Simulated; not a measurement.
# HS2, PBE: a self-consistent calculation at fixed positions

Program: an electronic-structure code (development build), plane waves with its own PAW datasets. The cell is a crystal's, with a point defect. It was generated, and needn't be a real material.

## Input

Lengths are in Å, energies in eV and positions fractional. Keys for the starting density, mixing and convergence are left out.

```yaml
crystal:
  lattice:
    - [3.495615, -0.079906, 0.054729]
    - [-1.817008, 3.080433, -0.045081]
    - [-1.673735, 1.017137, 6.456492]
  atoms:
    - { symbol: H, position: [0.596115, 0.531852, 0.477032] }
    - { symbol: S, position: [0.307939, 0.874428, 0.69904] }
    - { symbol: S, position: [0.669589, 0.20683, 0.305136] }
kpoints:
  mp_grid: { grid: [6, 6, 3], shift: [0.5, 0.0, 0.0] }
magnetization:
  spin_polarized: false
scf:
  occupations: { method: fermi_dirac }
  lower_state_search: "off"
hamiltonian:
  pseudopotentials: { kind: paw }
  xc: pbe
basis:
  ecutwfc: 420
```

## Result

- Free energy: -1815.4734 eV per cell, -605.1578 eV per atom (its zero depends on the PAW datasets)
- Energy extrapolated to zero smearing: -1815.4053 eV per cell
- Valence electrons: 13
- k-points at the start of the run: 54
- Spin: not polarised

Electrons near each atom are the smooth valence density's integral over a sphere (radii in Å: H 0.66, S 1.32). The spheres may overlap, only waves up to 11 Å⁻¹ are summed, and the values aren't ionic charges.

| Atom | Electrons |
|---|---|
| H 1 | 0.42 |
| S 2 | 4.74 |
| S 3 | 4.80 |

Long-wave Fourier components of the smooth valence density, as its integral over the cell times exp(-iG·r), in electrons:

| h k l | d, Å | Re | Im |
|---|---|---|---|
| 0 0 1 | 6.487 | -4.11 | -0.08 |
| 0 0 2 | 3.244 | -3.90 | 0.31 |
| 1 -1 -1 | 3.035 | 0.74 | 0.69 |
| 0 1 0 | 3.006 | 1.90 | -0.56 |
| 1 -1 0 | 2.971 | -4.01 | -1.76 |
| 1 0 0 | 2.945 | -2.42 | 0.14 |
| 0 1 1 | 2.891 | -3.80 | 1.17 |
| 1 0 -1 | 2.824 | -2.81 | -0.62 |
| 0 1 -1 | 2.589 | 2.73 | -0.72 |
| 1 -1 -2 | 2.571 | 3.17 | 0.76 |
| 1 0 1 | 2.558 | 3.77 | -0.01 |
| 1 -1 1 | 2.458 | 0.85 | 0.54 |
| 0 1 2 | 2.383 | 0.06 | -0.17 |
| 1 0 -2 | 2.338 | 2.43 | 0.59 |

This state isn't known to be the ground state.
